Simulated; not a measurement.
# CrFeGe, PBE: a self-consistent calculation at fixed positions

Program: an electronic-structure code (development build), plane waves with its own PAW datasets. The cell is a known structure type with other elements put in, at an estimated volume. It was generated, and needn't be a real material.

## Input

Lengths are in Å, energies in eV and positions fractional. Keys for the starting density, mixing and convergence are left out.

```yaml
crystal:
  lattice:
    - [2.63612299, 0.0, 0.0]
    - [-1.3180615, 2.28294948, 0.0]
    - [0.0, 0.0, 6.4570251]
  atoms:
    - { symbol: Cr, position: [0.0, 0.0, 0.0], spin: 2.98, spin_axis: [0.0, 0.0, 1.0] }
    - { symbol: Fe, position: [0.333333333, 0.666666667, 0.333333333], spin: 3.98, spin_axis: [1.0, 0.0, 0.0] }
    - { symbol: Ge, position: [0.666666667, 0.333333333, 0.666666667] }
kpoints:
  mp_grid: { grid: [8, 8, 3], shift: [0.0, 0.0, 0.5] }
magnetization:
  noncollinear: true
  spin_orbit: false
scf:
  occupations: { method: fermi_dirac }
hamiltonian:
  pseudopotentials: { kind: paw }
  xc: pbe
basis:
  ecutwfc: 420
```

## Result

The moments were held by a constraint that the input above leaves out: spin_locking {"lock_directions": true}.

- Free energy: -12152.2994 eV per cell, -4050.7665 eV per atom (its zero depends on the PAW datasets)
- Energy extrapolated to zero smearing: -12152.2406 eV per cell
- Valence electrons: 44
- k-points at the start of the run: 25
- Spin: spinor wavefunctions
- Total spin moment of the cell: about (1.9, 0.0, 0.0) μB

Electrons near each atom are the smooth valence density's integral over a sphere (radii in Å: Cr 1.40, Fe 1.40, Ge 1.40). The spheres may overlap, only waves up to 11 Å⁻¹ are summed, and the values aren't ionic charges. The spin moments are the program's own, under a smooth weight round each atom that overlaps its neighbours', so an atom can show some of a neighbour's spin and they needn't add up to the total.

| Atom | Electrons | Spin moment (x, y, z), μB |
|---|---|---|
| Cr 1 | 13.62 | 0.00, 0.00, 0.00 |
| Fe 2 | 15.77 | 1.86, 0.00, 0.00 |
| Ge 3 | 13.35 | -0.02, 0.00, 0.00 |

Long-wave Fourier components of the smooth valence density, as the integral over the cell of the density times exp(-iG·r), in electrons:

| h k l | d, Å | Re | Im |
|---|---|---|---|
| 0 0 1 | 6.457 | -1.01 | -1.80 |
| 0 0 2 | 3.228 | -1.14 | 1.61 |
| 1 0 0 | 2.283 | -1.26 | -1.16 |
| 0 1 0 | 2.283 | -1.26 | 1.16 |
| 1 -1 0 | 2.283 | -1.26 | 1.16 |
| 0 1 1 | 2.152 | 23.7 | 0.01 |
| 0 1 -1 | 2.152 | -1.28 | -1.06 |
| 1 0 1 | 2.152 | -1.28 | 1.06 |
| 1 0 -1 | 2.152 | 23.7 | -0.01 |
| 1 -1 1 | 2.152 | 23.7 | 0.01 |
| 1 -1 -1 | 2.152 | -1.28 | -1.06 |
| 0 0 3 | 2.152 | 23.7 | 0.00 |
| 1 0 2 | 1.864 | 20.7 | 0.00 |
| 1 0 -2 | 1.864 | -1.29 | 0.77 |
